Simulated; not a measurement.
# Mn2F4, r2SCAN0: a self-consistent calculation at fixed positions

Program: an electronic-structure code (development build), plane waves with its own PAW datasets. The cell is strained, with displaced atoms. It was generated, and needn't be a real material.

## Input

Lengths are in Å, energies in eV and positions fractional. Keys for the starting density, mixing and convergence are left out.

```yaml
crystal:
  lattice:
    - [4.817012, 0.137642, 0.016682]
    - [0.137642, 4.832047, 0.013609]
    - [0.011332, 0.009244, 3.341206]
  atoms:
    - { symbol: Mn, position: [0.02699, 0.988632, 0.012893], spin: 4.5 }
    - { symbol: Mn, position: [0.491717, 0.467983, 0.56373], spin: -4.5 }
    - { symbol: F, position: [0.283023, 0.300314, 0.02896], spin: 0.0 }
    - { symbol: F, position: [0.223075, 0.798306, 0.493119], spin: 0.0 }
    - { symbol: F, position: [0.629062, 0.721778, 0.020893], spin: 0.0 }
    - { symbol: F, position: [0.813956, 0.199247, 0.519164], spin: 0.0 }
kpoints:
  mp_grid: { grid: [2, 2, 3], shift: [0, 0, 0] }
magnetization:
  spin_polarized: true
scf:
  occupations: { method: cold, width: 0.054 }
hamiltonian:
  pseudopotentials: { kind: paw }
  xc: r2scan0
basis:
  ecutwfc: 500
```

## Result

The hybrid ran on the mesh above. Its free energy and density were then corrected to a 4×4×5 mesh, by adding the change that an r2SCAN run showed between the two meshes.

- Free energy: -11049.4090 eV per cell, -1841.5682 eV per atom (its zero depends on the PAW datasets)
- Valence electrons: 58
- k-points at the start of the run: 8
- Spin: collinear
- Total spin moment of the cell: about 0.0 μB

Electrons near each atom are the smooth valence density's integral over a sphere (radii in Å: Mn 1.40, F 0.96). The spheres may overlap, only waves up to 11 Å⁻¹ are summed, and the values aren't ionic charges. The spin moments are the program's own, from other spheres that don't overlap.

| Atom | Electrons | Spin moment, μB |
|---|---|---|
| Mn 1 | 14.00 | 4.19 |
| Mn 2 | 14.23 | -4.14 |
| F 3 | 6.81 | -0.02 |
| F 4 | 6.82 | 0.02 |
| F 5 | 6.76 | -0.04 |
| F 6 | 6.80 | 0.01 |

Long-wave Fourier components of the smooth valence density, as its integral over the cell times exp(-iG·r), in electrons:

| h k l | d, Å | Re | Im |
|---|---|---|---|
| 0 1 0 | 4.826 | 1.01 | -1.31 |
| 1 0 0 | 4.811 | -2.40 | -4.79 |
| 1 1 0 | 3.509 | 25.0 | -1.45 |
| 0 0 1 | 3.341 | 0.72 | 1.99 |
| 1 -1 0 | 3.314 | 22.4 | 0.84 |
| 0 1 1 | 2.754 | 14.3 | -1.33 |
| 1 0 1 | 2.753 | 9.88 | -5.82 |
| 0 1 -1 | 2.740 | 11.4 | 6.65 |
| 1 0 -1 | 2.736 | 12.2 | 1.63 |
| 1 1 1 | 2.430 | -16.7 | 0.76 |
| 0 2 0 | 2.413 | 1.05 | 5.88 |
| 1 1 -1 | 2.409 | -14.6 | -7.60 |
| 2 0 0 | 2.405 | 4.97 | -3.07 |
| 1 -1 1 | 2.354 | 17.1 | 2.35 |

This state isn't known to be the ground state.
